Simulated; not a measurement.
# TlSbAu, PBE: a self-consistent calculation at fixed positions

Program: an electronic-structure code (development build), plane waves with its own PAW datasets. The cell is a known structure type with other elements put in, then strained and with its atoms displaced. It was generated, and needn't be a real material.

## Input

Lengths are in Å, energies in eV and positions fractional. Keys for the starting density, mixing and convergence are left out.

```yaml
crystal:
  lattice:
    - [-0.046384, 3.189623, 3.200618]
    - [3.198418, -0.028687, 3.18292]
    - [3.150494, 3.124, 0.019238]
  atoms:
    - { symbol: Tl, position: [0.414661, 0.523941, 0.482242] }
    - { symbol: Sb, position: [0.976496, 0.000544, 0.009573] }
    - { symbol: Au, position: [0.250022, 0.242289, 0.209361] }
kpoints:
  mp_grid: { grid: [5, 5, 5], shift: [0.0, 0.0, 0.0] }
magnetization:
  spin_polarized: false
scf:
  occupations: { method: cold, width: 0.1274 }
  lower_state_search: "off"
hamiltonian:
  pseudopotentials: { kind: paw }
  xc: pbe
basis:
  ecutwfc: 420
```

## Result

- Free energy: -31076.3443 eV per cell, -10358.7814 eV per atom (its zero depends on the PAW datasets)
- Energy extrapolated to zero smearing: -31076.3437 eV per cell
- Valence electrons: 47
- k-points at the start of the run: 63
- Spin: not polarised

Electrons near each atom are the smooth valence density's integral over a sphere (radii in Å: Tl 1.40, Sb 1.40, Au 1.40). The spheres may overlap, only waves up to 11 Å⁻¹ are summed, and the values aren't ionic charges.

| Atom | Electrons |
|---|---|
| Tl 1 | 11.57 |
| Sb 2 | 13.25 |
| Au 3 | 18.20 |

Long-wave Fourier components of the smooth valence density, as its integral over the cell times exp(-iG·r), in electrons:

| h k l | d, Å | Re | Im |
|---|---|---|---|
| 1 0 0 | 3.726 | 2.99 | -16.5 |
| 0 1 0 | 3.698 | 2.70 | -12.5 |
| 1 1 1 | 3.654 | -1.16 | 9.88 |
| 0 0 1 | 3.625 | 5.39 | -14.6 |
| 0 1 1 | 3.197 | 4.91 | -4.56 |
| 1 1 0 | 3.182 | 3.72 | 3.50 |
| 1 0 1 | 3.170 | 3.22 | 2.12 |
| 1 -1 0 | 2.285 | 19.1 | 3.65 |
| 2 1 1 | 2.259 | 17.0 | 8.13 |
| 1 2 1 | 2.256 | 19.0 | 5.07 |
| 1 0 -1 | 2.254 | 19.0 | 1.18 |
| 0 1 -1 | 2.233 | 19.2 | -2.54 |
| 1 1 2 | 2.218 | 17.3 | 7.16 |
| 1 -1 -1 | 1.943 | 4.54 | 5.51 |

This state isn't known to be the ground state.
